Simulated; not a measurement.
# Pr2Co2AlC, a composed functional: a self-consistent calculation at fixed positions

Program: an electronic-structure code (development build), plane waves with its own PAW datasets. The cell is strained, with displaced atoms. It was generated, and needn't be a real material.

## Input

Lengths are in Å, energies in eV and positions fractional. Keys for the starting density, mixing and convergence are left out.

```yaml
crystal:
  lattice:
    - [-1.987109, 3.157003, 4.178543]
    - [3.98652, -0.080079, 0.061114]
    - [1.868509, 3.048791, -4.15909]
  atoms:
    - { symbol: Pr, position: [0.190707, 0.659646, 0.824349] }
    - { symbol: Pr, position: [0.805379, 0.324999, 0.191783] }
    - { symbol: Co, position: [0.285793, 0.999357, 0.295675] }
    - { symbol: Co, position: [0.695265, 0.004715, 0.680295] }
    - { symbol: Al, position: [0.489992, 0.497968, 0.490826] }
    - { symbol: C, position: [0.998491, 0.009649, 0.008515] }
kpoints:
  mp_grid: { grid: [4, 5, 4], shift: [0.5, 0.5, 0.0] }
magnetization:
  spin_polarized: false
scf:
  occupations: { method: fermi_dirac }
  lower_state_search: "off"
hamiltonian:
  pseudopotentials: { kind: paw }
  xc: { exchange: { b88: 0.24, pbe: 0.76 }, correlation: pbe }
basis:
  ecutwfc: 420
```

## Result

- Free energy: -24927.6915 eV per cell, -4154.6153 eV per atom (its zero depends on the PAW datasets)
- Energy extrapolated to zero smearing: -24927.2883 eV per cell
- Valence electrons: 67
- k-points at the start of the run: 40
- Spin: not polarised

Electrons near each atom are the smooth valence density's integral over a sphere (radii in Å: Pr 1.40, Co 1.39, Al 1.40, C 1.06). The spheres may overlap, only waves up to 11 Å⁻¹ are summed, and the values aren't ionic charges.

| Atom | Electrons |
|---|---|
| Pr 1 | 10.52 |
| Pr 2 | 10.54 |
| Co 3 | 17.32 |
| Co 4 | 17.06 |
| Al 5 | 2.52 |
| C 6 | 3.91 |

Long-wave Fourier components of the smooth valence density, as its integral over the cell times exp(-iG·r), in electrons:

| h k l | d, Å | Re | Im |
|---|---|---|---|
| 1 0 0 | 5.006 | -0.33 | -0.50 |
| 0 0 1 | 4.971 | -1.63 | -1.48 |
| 1 0 -1 | 4.198 | 21.8 | -1.01 |
| 0 1 0 | 3.643 | 22.3 | -0.90 |
| 1 -1 -1 | 3.556 | 25.6 | 0.21 |
| 1 -1 0 | 3.413 | -17.5 | 0.13 |
| 0 1 1 | 3.293 | -18.3 | -0.79 |
| 1 0 1 | 3.101 | -5.44 | -3.26 |
| 0 1 -1 | 2.678 | -0.88 | 1.28 |
| 1 1 0 | 2.629 | 1.81 | -0.03 |
| 2 -1 -1 | 2.619 | 4.39 | 0.20 |
| 2 0 -1 | 2.558 | -10.8 | -0.66 |
| 1 -1 -2 | 2.554 | -0.63 | 1.52 |
| 1 0 -2 | 2.544 | -15.9 | 0.23 |

This state isn't known to be the ground state.
